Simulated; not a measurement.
# Be2C2Mg, a composed functional: a self-consistent calculation at fixed positions

Program: an electronic-structure code (development build), plane waves with its own PAW datasets. The cell is a known structure type with other elements put in, at an estimated volume. It was generated, and needn't be a real material.

## Input

Lengths are in Å, energies in eV and positions fractional. Keys for the starting density, mixing and convergence are left out.

```yaml
crystal:
  lattice:
    - [3.108192, 0.0, 0.0]
    - [-1.554096, 2.691775, 0.0]
    - [0.0, 0.0, 5.353969]
  atoms:
    - { symbol: Be, position: [0.33333, 0.66667, 0.3773] }
    - { symbol: Be, position: [0.66667, 0.33333, 0.6227] }
    - { symbol: C, position: [0.33333, 0.66667, 0.7346] }
    - { symbol: C, position: [0.66667, 0.33333, 0.2654] }
    - { symbol: Mg, position: [0.0, 0.0, 0.0] }
kpoints:
  mp_grid: { grid: [7, 7, 4], shift: [0.0, 0.0, 0.5] }
magnetization:
  spin_polarized: false
scf:
  occupations: { method: fermi_dirac, width: 0.021 }
  lower_state_search: "off"
hamiltonian:
  pseudopotentials: { kind: paw }
  xc: { exchange: r2scan, correlation: pbe }
basis:
  ecutwfc: 500
```

## Result

- Free energy: -2615.2788 eV per cell, -523.0558 eV per atom (its zero depends on the PAW datasets)
- Energy extrapolated to zero smearing: -2615.2761 eV per cell
- Valence electrons: 22
- k-points at the start of the run: 24
- Spin: not polarised

Electrons near each atom are the smooth valence density's integral over a sphere (radii in Å: Be 1.31, C 1.06, Mg 1.40). The spheres may overlap, only waves up to 11 Å⁻¹ are summed, and the values aren't ionic charges.

| Atom | Electrons |
|---|---|
| Be 1 | 2.82 |
| Be 2 | 2.82 |
| C 3 | 3.83 |
| C 4 | 3.83 |
| Mg 5 | 9.45 |

Long-wave Fourier components of the smooth valence density, as its integral over the cell times exp(-iG·r), in electrons:

| h k l | d, Å | Re | Im |
|---|---|---|---|
| 0 0 1 | 5.354 | 6.09 | 0.00 |
| 0 1 0 | 2.692 | 4.19 | 0.00 |
| 1 0 0 | 2.692 | 4.19 | 0.00 |
| 1 -1 0 | 2.692 | 4.19 | 0.00 |
| 0 0 2 | 2.677 | 2.66 | 0.00 |
| 0 1 1 | 2.405 | 4.02 | 0.00 |
| 0 1 -1 | 2.405 | 9.51 | 0.00 |
| 1 0 1 | 2.405 | 9.51 | 0.00 |
| 1 0 -1 | 2.405 | 4.02 | 0.00 |
| 1 -1 1 | 2.405 | 4.02 | 0.00 |
| 1 -1 -1 | 2.405 | 9.51 | 0.00 |
| 0 1 2 | 1.898 | 6.80 | 0.00 |
| 0 1 -2 | 1.898 | 6.27 | 0.00 |
| 1 0 2 | 1.898 | 6.27 | 0.00 |

This state isn't known to be the ground state.
